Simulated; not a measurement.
# Bi2Te3SeCu2, PBE: a self-consistent calculation at fixed positions

Program: an electronic-structure code (development build), plane waves with its own PAW datasets. The cell is a crystal's, with a point defect. It was generated, and needn't be a real material.

## Input

Lengths are in Å, energies in eV and positions fractional. Keys for the starting density, mixing and convergence are left out.

```yaml
crystal:
  lattice:
    - [1.370364, -6.158167, 3.549744]
    - [1.181447, -1.800009, -3.437131]
    - [7.672945, -0.165831, 0.097763]
  atoms:
    - { symbol: Bi, position: [0.247073, 0.741371, 0.504126] }
    - { symbol: Bi, position: [0.755658, 0.262549, 0.500489] }
    - { symbol: Te, position: [0.368353, 0.139123, 0.753539] }
    - { symbol: Se, position: [0.876034, 0.611326, 0.749419] }
    - { symbol: Te, position: [0.116769, 0.373676, 0.254613] }
    - { symbol: Te, position: [0.629557, 0.878901, 0.248556] }
    - { symbol: Cu, position: [0.004384, 0.000498, 0.997004] }
    - { symbol: Cu, position: [0.495862, 0.500151, 0.999048] }
kpoints:
  mp_grid: { grid: [3, 5, 3], shift: [0.0, 0.5, 0.5] }
magnetization:
  spin_polarized: false
scf:
  occupations: { method: fermi_dirac }
  lower_state_search: "off"
hamiltonian:
  pseudopotentials: { kind: paw }
  xc: pbe
basis:
  ecutwfc: 420
```

## Result

- Free energy: -64451.7517 eV per cell, -8056.4690 eV per atom (its zero depends on the PAW datasets)
- Energy extrapolated to zero smearing: -64451.7206 eV per cell
- Valence electrons: 132
- k-points at the start of the run: 23
- Spin: not polarised

Electrons near each atom are the smooth valence density's integral over a sphere (radii in Å: Bi 1.40, Te 1.40, Se 1.40, Cu 1.40). The spheres may overlap, only waves up to 11 Å⁻¹ are summed, and the values aren't ionic charges.

| Atom | Electrons |
|---|---|
| Bi 1 | 12.83 |
| Bi 2 | 12.81 |
| Te 3 | 14.14 |
| Se 4 | 14.89 |
| Te 5 | 14.15 |
| Te 6 | 14.13 |
| Cu 7 | 18.08 |
| Cu 8 | 18.07 |

Long-wave Fourier components of the smooth valence density, as its integral over the cell times exp(-iG·r), in electrons:

| h k l | d, Å | Re | Im |
|---|---|---|---|
| 0 0 1 | 7.168 | 9.85 | 1.33 |
| 1 0 0 | 7.063 | 2.36 | -0.27 |
| 1 0 1 | 5.691 | -0.25 | -0.38 |
| 1 0 -1 | 4.558 | -1.85 | -1.47 |
| 0 1 1 | 3.926 | 1.99 | -2.35 |
| 0 1 0 | 3.877 | -3.33 | -0.92 |
| 0 0 2 | 3.584 | 5.33 | 1.05 |
| 1 1 1 | 3.539 | 13.2 | -0.31 |
| 2 0 0 | 3.532 | 12.5 | 1.59 |
| 1 0 2 | 3.522 | -0.84 | -1.44 |
| 2 0 1 | 3.484 | 5.43 | -1.05 |
| 1 -1 0 | 3.470 | 12.7 | -1.23 |
| 1 -1 -1 | 3.332 | 5.77 | -1.07 |
| 1 1 0 | 3.332 | 5.58 | -0.95 |

This state isn't known to be the ground state.
